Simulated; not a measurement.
# Co2RbO6Na7, r2SCAN: a self-consistent calculation at fixed positions

Program: an electronic-structure code (development build), plane waves with its own PAW datasets. The cell is strained, with displaced atoms. It was generated, and needn't be a real material.

## Input

Lengths are in Å, energies in eV and positions fractional. Keys for the starting density, mixing and convergence are left out.

```yaml
crystal:
  lattice:
    - [-0.005509, 4.335834, -0.051411]
    - [5.483989, -2.174745, 0.13027]
    - [-0.010005, 0.125677, -10.589009]
  atoms:
    - { symbol: Co, position: [0.585928, 0.156664, 0.756607] }
    - { symbol: Co, position: [0.421838, 0.832099, 0.237845] }
    - { symbol: Rb, position: [0.008003, 0.995603, 0.995544] }
    - { symbol: O, position: [0.671206, 0.3364, 0.606476] }
    - { symbol: O, position: [0.328392, 0.63875, 0.398839] }
    - { symbol: O, position: [0.320521, 0.62074, 0.102645] }
    - { symbol: O, position: [0.705752, 0.385318, 0.888599] }
    - { symbol: Na, position: [0.252886, 0.533042, 0.899295] }
    - { symbol: Na, position: [0.76031, 0.465501, 0.093672] }
    - { symbol: Na, position: [0.501752, 0.016509, 0.506622] }
    - { symbol: Na, position: [0.853349, 0.700604, 0.723743] }
    - { symbol: Na, position: [0.153367, 0.291287, 0.281474] }
    - { symbol: O, position: [0.437299, 0.846471, 0.732328] }
    - { symbol: O, position: [0.597462, 0.162274, 0.261309] }
    - { symbol: Na, position: [0.242463, 0.489546, 0.58619] }
    - { symbol: Na, position: [0.741305, 0.517334, 0.412898] }
kpoints:
  mp_grid: { grid: [5, 4, 2], shift: [0.5, 0.0, 0.5] }
magnetization:
  spin_polarized: false
scf:
  occupations: { method: cold, width: 0.0149 }
  lower_state_search: "off"
hamiltonian:
  pseudopotentials: { kind: paw }
  xc: r2scan
total_charge: -1
basis:
  ecutwfc: 500
```

## Result

- Free energy: -27368.8369 eV per cell, -1710.5523 eV per atom (its zero depends on the PAW datasets)
- Energy extrapolated to zero smearing: -27368.8366 eV per cell
- Valence electrons: 143
- k-points at the start of the run: 20
- Spin: not polarised

Electrons near each atom are the smooth valence density's integral over a sphere (radii in Å: Co 1.39, Rb 1.40, O 0.95, Na 1.40). The spheres may overlap, only waves up to 11 Å⁻¹ are summed, and the values aren't ionic charges.

| Atom | Electrons |
|---|---|
| Co 1 | 17.65 |
| Co 2 | 17.21 |
| Rb 3 | 7.49 |
| O 4 | 5.70 |
| O 5 | 5.66 |
| O 6 | 5.68 |
| O 7 | 5.67 |
| Na 8 | 8.53 |
| Na 9 | 8.51 |
| Na 10 | 8.56 |
| Na 11 | 8.48 |
| Na 12 | 8.50 |
| O 13 | 5.73 |
| O 14 | 5.66 |
| Na 15 | 8.54 |
| Na 16 | 8.53 |

Long-wave Fourier components of the smooth valence density, as its integral over the cell times exp(-iG·r), in electrons:

| h k l | d, Å | Re | Im |
|---|---|---|---|
| 0 0 1 | 10.585 | -3.42 | 1.31 |
| 0 1 0 | 5.481 | -14.2 | -0.46 |
| 0 0 2 | 5.292 | -23.5 | -0.95 |
| 0 1 -1 | 4.907 | -11.4 | 0.62 |
| 0 1 1 | 4.828 | 9.94 | 2.80 |
| 1 -1 0 | 4.034 | -37.5 | 1.56 |
| 1 0 0 | 4.028 | -35.4 | 1.52 |
| 0 1 -2 | 3.846 | -22.8 | 1.76 |
| 1 -1 1 | 3.807 | 23.1 | -2.14 |
| 1 0 1 | 3.783 | -4.01 | 0.35 |
| 0 1 2 | 3.770 | -14.9 | -2.32 |
| 1 0 -1 | 3.746 | 27.7 | -0.24 |
| 1 -1 -1 | 3.733 | -8.63 | 2.31 |
| 0 0 3 | 3.528 | 0.05 | 0.10 |

This state isn't known to be the ground state.
